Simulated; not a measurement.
# Sn2F2, r2SCAN: a self-consistent calculation at fixed positions

Program: an electronic-structure code (development build), plane waves with its own PAW datasets. The cell is a known structure type with other elements put in, then strained and with its atoms displaced. It was generated, and needn't be a real material.

## Input

Lengths are in Å, energies in eV and positions fractional. Keys for the starting density, mixing and convergence are left out.

```yaml
crystal:
  lattice:
    - [3.888696, 0.021489, -0.030635]
    - [0.021489, 3.905847, -0.147082]
    - [-0.038966, -0.187083, 4.849474]
  atoms:
    - { symbol: Sn, position: [0.987683, 0.503406, 0.208899] }
    - { symbol: Sn, position: [0.540563, 0.998057, 0.779417] }
    - { symbol: F, position: [0.968027, 0.997851, 0.946674] }
    - { symbol: F, position: [0.541395, 0.508866, 0.026312] }
kpoints:
  mp_grid: { grid: [5, 5, 4], shift: [0.0, 0.5, 0.5] }
magnetization:
  spin_polarized: false
scf:
  occupations: { method: fermi_dirac }
  lower_state_search: "off"
hamiltonian:
  pseudopotentials: { kind: paw }
  xc: r2scan
basis:
  ecutwfc: 500
```

## Result

- Free energy: -13692.8757 eV per cell, -3423.2189 eV per atom (its zero depends on the PAW datasets)
- Energy extrapolated to zero smearing: -13692.8428 eV per cell
- Valence electrons: 42
- k-points at the start of the run: 50
- Spin: not polarised

Electrons near each atom are the smooth valence density's integral over a sphere (radii in Å: Sn 1.40, F 0.96). The spheres may overlap, only waves up to 11 Å⁻¹ are summed, and the values aren't ionic charges.

| Atom | Electrons |
|---|---|
| Sn 1 | 12.34 |
| Sn 2 | 12.53 |
| F 3 | 6.90 |
| F 4 | 6.86 |

Long-wave Fourier components of the smooth valence density, as its integral over the cell times exp(-iG·r), in electrons:

| h k l | d, Å | Re | Im |
|---|---|---|---|
| 0 0 1 | 4.839 | 16.7 | 1.19 |
| 0 1 0 | 3.897 | 0.04 | 0.77 |
| 1 0 0 | 3.888 | 0.36 | 5.83 |
| 0 1 -1 | 3.155 | -0.94 | -18.8 |
| 1 0 -1 | 3.054 | 2.02 | 16.1 |
| 1 0 1 | 3.009 | -1.04 | -10.2 |
| 0 1 1 | 2.928 | -0.70 | 18.6 |
| 1 1 0 | 2.767 | -4.92 | 0.88 |
| 1 -1 0 | 2.739 | -4.58 | 1.14 |
| 1 1 -1 | 2.472 | 8.56 | -1.15 |
| 1 -1 1 | 2.428 | 3.48 | 0.90 |
| 0 0 2 | 2.419 | -3.59 | 0.55 |
| 1 -1 -1 | 2.341 | 8.74 | -0.79 |
| 1 1 1 | 2.337 | 3.60 | 0.54 |

This state isn't known to be the ground state.
